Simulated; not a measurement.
# NbF6Cs2, PBE with spin-orbit coupling: a self-consistent calculation at fixed positions

Program: an electronic-structure code (development build), plane waves with its own PAW datasets. The cell matches entry 4030278 of the Crystallography Open Database, at 0.973 times its volume per atom.

## Input

Lengths are in Å, energies in eV and positions fractional. Keys for the starting density, mixing and convergence are left out.

```yaml
crystal:
  lattice:
    - [3.153845, 5.462616, 0.0]
    - [-3.153845, 5.462616, 0.0]
    - [0.0, 0.0, 4.955547]
  atoms:
    - { symbol: Nb, position: [0.0, 0.0, 0.0] }
    - { symbol: F, position: [0.136, 0.728, 0.2] }
    - { symbol: F, position: [0.136, 0.136, 0.2] }
    - { symbol: F, position: [0.728, 0.136, 0.2] }
    - { symbol: F, position: [0.864, 0.272, 0.8] }
    - { symbol: F, position: [0.272, 0.864, 0.8] }
    - { symbol: F, position: [0.864, 0.864, 0.8] }
    - { symbol: Cs, position: [0.33333, 0.33334, 0.69] }
    - { symbol: Cs, position: [0.66667, 0.66666, 0.31] }
kpoints:
  mp_grid: { grid: [4, 4, 4], shift: [0.0, 0.0, 0.5] }
magnetization:
  noncollinear: true
  spin_orbit: true
scf:
  occupations: { method: fermi_dirac }
hamiltonian:
  pseudopotentials: { kind: paw_fr }
  xc: pbe
basis:
  ecutwfc: 420
```

## Result

- Free energy: -20759.7745 eV per cell, -2306.6416 eV per atom (its zero depends on the PAW datasets)
- Energy extrapolated to zero smearing: -20759.6660 eV per cell
- Valence electrons: 73
- k-points at the start of the run: 10
- Spin: spinor wavefunctions, with every site's spin moment under 0.01 μB

Electrons near each atom are the smooth valence density's integral over a sphere (radii in Å: Nb 1.40, F 0.96, Cs 1.40). The spheres may overlap, only waves up to 11 Å⁻¹ are summed, and the values aren't ionic charges.

| Atom | Electrons |
|---|---|
| Nb 1 | 14.33 |
| F 2 | 6.85 |
| F 3 | 6.85 |
| F 4 | 6.85 |
| F 5 | 6.85 |
| F 6 | 6.85 |
| F 7 | 6.85 |
| Cs 8 | 6.70 |
| Cs 9 | 6.70 |

Long-wave Fourier components of the smooth valence density, as its integral over the cell times exp(-iG·r), in electrons:

| h k l | d, Å | Re | Im |
|---|---|---|---|
| 0 1 0 | 5.463 | 19.5 | 0.00 |
| 1 0 0 | 5.463 | 19.5 | 0.00 |
| 1 1 0 | 5.463 | 19.5 | 0.00 |
| 0 0 1 | 4.955 | 17.5 | 0.00 |
| 0 1 1 | 3.670 | 14.7 | 0.00 |
| 0 1 -1 | 3.670 | 13.1 | 0.00 |
| 1 0 1 | 3.670 | 14.7 | 0.00 |
| 1 0 -1 | 3.670 | 13.1 | 0.00 |
| 1 1 1 | 3.670 | 13.1 | 0.00 |
| 1 1 -1 | 3.670 | 14.7 | 0.00 |
| 1 2 0 | 3.154 | 6.07 | 0.00 |
| 1 -1 0 | 3.154 | 6.07 | 0.00 |
| 2 1 0 | 3.154 | 6.07 | 0.00 |
| 0 2 0 | 2.731 | -9.25 | 0.00 |

A later search on this cell and these settings reached a state 5.4 meV per atom lower, so the state above isn't the ground state.
